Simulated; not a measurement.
# W2Al2B2, HSE06: a self-consistent calculation at fixed positions

Program: an electronic-structure code (development build), plane waves with its own PAW datasets. The cell matches entry 4343329 of the Crystallography Open Database, at 0.997 times its volume per atom.

## Input

Lengths are in Å, energies in eV and positions fractional. Keys for the starting density, mixing and convergence are left out.

```yaml
crystal:
  lattice:
    - [3.197905, 0.0, 0.0]
    - [1.598953, -6.944926, 0.0]
    - [0.0, 0.0, -3.09842]
  atoms:
    - { symbol: W, position: [0.91002, 0.17996, 0.75], spin: 1.0 }
    - { symbol: W, position: [0.08998, 0.82004, 0.25], spin: 1.0 }
    - { symbol: Al, position: [0.30058, 0.39884, 0.25] }
    - { symbol: Al, position: [0.69942, 0.60116, 0.75] }
    - { symbol: B, position: [0.4645, 0.071, 0.25] }
    - { symbol: B, position: [0.5355, 0.929, 0.75] }
kpoints:
  mp_grid: { grid: [4, 2, 4], shift: [0, 0, 0] }
magnetization:
  spin_polarized: true
scf:
  occupations: { method: fermi_dirac }
hamiltonian:
  pseudopotentials: { kind: paw }
  xc: hse06
basis:
  ecutwfc: 420
```

## Result

The hybrid ran on the mesh above. Its free energy and density were then corrected to a 6×3×6 mesh, by adding the change that a PBE run showed between the two meshes.

- Free energy: -22161.2391 eV per cell, -3693.5399 eV per atom (its zero depends on the PAW datasets)
- Valence electrons: 40
- k-points at the start of the run: 18
- Spin: collinear, with every site's spin moment under 0.01 μB

Electrons near each atom are the smooth valence density's integral over a sphere (radii in Å: W 1.40, Al 1.40, B 1.15). The spheres may overlap, only waves up to 11 Å⁻¹ are summed, and the values aren't ionic charges.

| Atom | Electrons |
|---|---|
| W 1 | 12.80 |
| W 2 | 12.80 |
| Al 3 | 2.64 |
| Al 4 | 2.64 |
| B 5 | 3.35 |
| B 6 | 3.35 |

Long-wave Fourier components of the smooth valence density, as its integral over the cell times exp(-iG·r), in electrons:

| h k l | d, Å | Re | Im |
|---|---|---|---|
| 0 1 0 | 6.945 | 11.5 | 0.00 |
| 0 2 0 | 3.473 | -8.31 | 0.00 |
| 1 0 0 | 3.116 | 9.74 | 0.00 |
| 1 1 0 | 3.116 | 9.74 | 0.00 |
| 0 1 1 | 2.830 | 10.8 | 0.00 |
| 0 1 -1 | 2.830 | -10.8 | 0.00 |
| 1 2 0 | 2.631 | -2.91 | 0.00 |
| 1 -1 0 | 2.631 | -2.91 | 0.00 |
| 0 3 0 | 2.315 | -9.27 | 0.00 |
| 0 2 1 | 2.312 | 6.51 | 0.00 |
| 0 2 -1 | 2.312 | -6.51 | 0.00 |
| 1 0 1 | 2.197 | -5.21 | 0.00 |
| 1 0 -1 | 2.197 | 5.21 | 0.00 |
| 1 1 1 | 2.197 | 5.22 | 0.00 |

This state isn't known to be the ground state.
